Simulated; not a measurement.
# Si2Au2Y, BLYP: a self-consistent calculation at fixed positions

Program: an electronic-structure code (development build), plane waves with its own PAW datasets. The cell is a known structure type with other elements put in, at an estimated volume. It was generated, and needn't be a real material.

## Input

Lengths are in Å, energies in eV and positions fractional. Keys for the starting density, mixing and convergence are left out.

```yaml
crystal:
  lattice:
    - [0.0, 4.085842, 0.0]
    - [4.085842, 0.0, 0.0]
    - [2.042921, 2.042921, -5.184907]
  atoms:
    - { symbol: Si, position: [0.378, 0.378, 0.244] }
    - { symbol: Si, position: [0.622, 0.622, 0.756] }
    - { symbol: Au, position: [0.75, 0.25, 0.5] }
    - { symbol: Au, position: [0.25, 0.75, 0.5] }
    - { symbol: "Y", position: [0.0, 0.0, 0.0] }
kpoints:
  mp_grid: { grid: [5, 5, 4], shift: [0.0, 0.0, 0.0] }
magnetization:
  spin_polarized: false
scf:
  occupations: { method: fermi_dirac }
  lower_state_search: "off"
hamiltonian:
  pseudopotentials: { kind: paw }
  xc: blyp
basis:
  ecutwfc: 420
```

## Result

- Free energy: -31493.1380 eV per cell, -6298.6276 eV per atom (its zero depends on the PAW datasets)
- Energy extrapolated to zero smearing: -31493.1149 eV per cell
- Valence electrons: 57
- k-points at the start of the run: 33
- Spin: not polarised

Electrons near each atom are the smooth valence density's integral over a sphere (radii in Å: Si 1.40, Au 1.40, Y 1.40). The spheres may overlap, only waves up to 11 Å⁻¹ are summed, and the values aren't ionic charges.

| Atom | Electrons |
|---|---|
| Si 1 | 3.84 |
| Si 2 | 3.84 |
| Au 3 | 18.30 |
| Au 4 | 18.30 |
| Y 5 | 8.90 |

Long-wave Fourier components of the smooth valence density, as its integral over the cell times exp(-iG·r), in electrons:

| h k l | d, Å | Re | Im |
|---|---|---|---|
| 0 0 1 | 5.185 | -23.5 | 0.00 |
| 0 1 0 | 3.801 | 3.97 | 0.00 |
| 0 1 1 | 3.801 | 3.97 | 0.00 |
| 1 0 0 | 3.801 | 3.97 | 0.00 |
| 1 0 1 | 3.801 | 3.97 | 0.00 |
| 1 1 1 | 2.889 | -15.7 | 0.00 |
| 1 -1 0 | 2.889 | -15.7 | 0.00 |
| 0 1 2 | 2.639 | 5.38 | 0.00 |
| 0 1 -1 | 2.639 | 5.38 | 0.00 |
| 1 0 2 | 2.639 | 5.38 | 0.00 |
| 1 0 -1 | 2.639 | 5.38 | 0.00 |
| 0 0 2 | 2.592 | 23.2 | 0.00 |
| 1 1 0 | 2.524 | 23.9 | 0.00 |
| 1 1 2 | 2.524 | 23.9 | 0.00 |

This state isn't known to be the ground state.
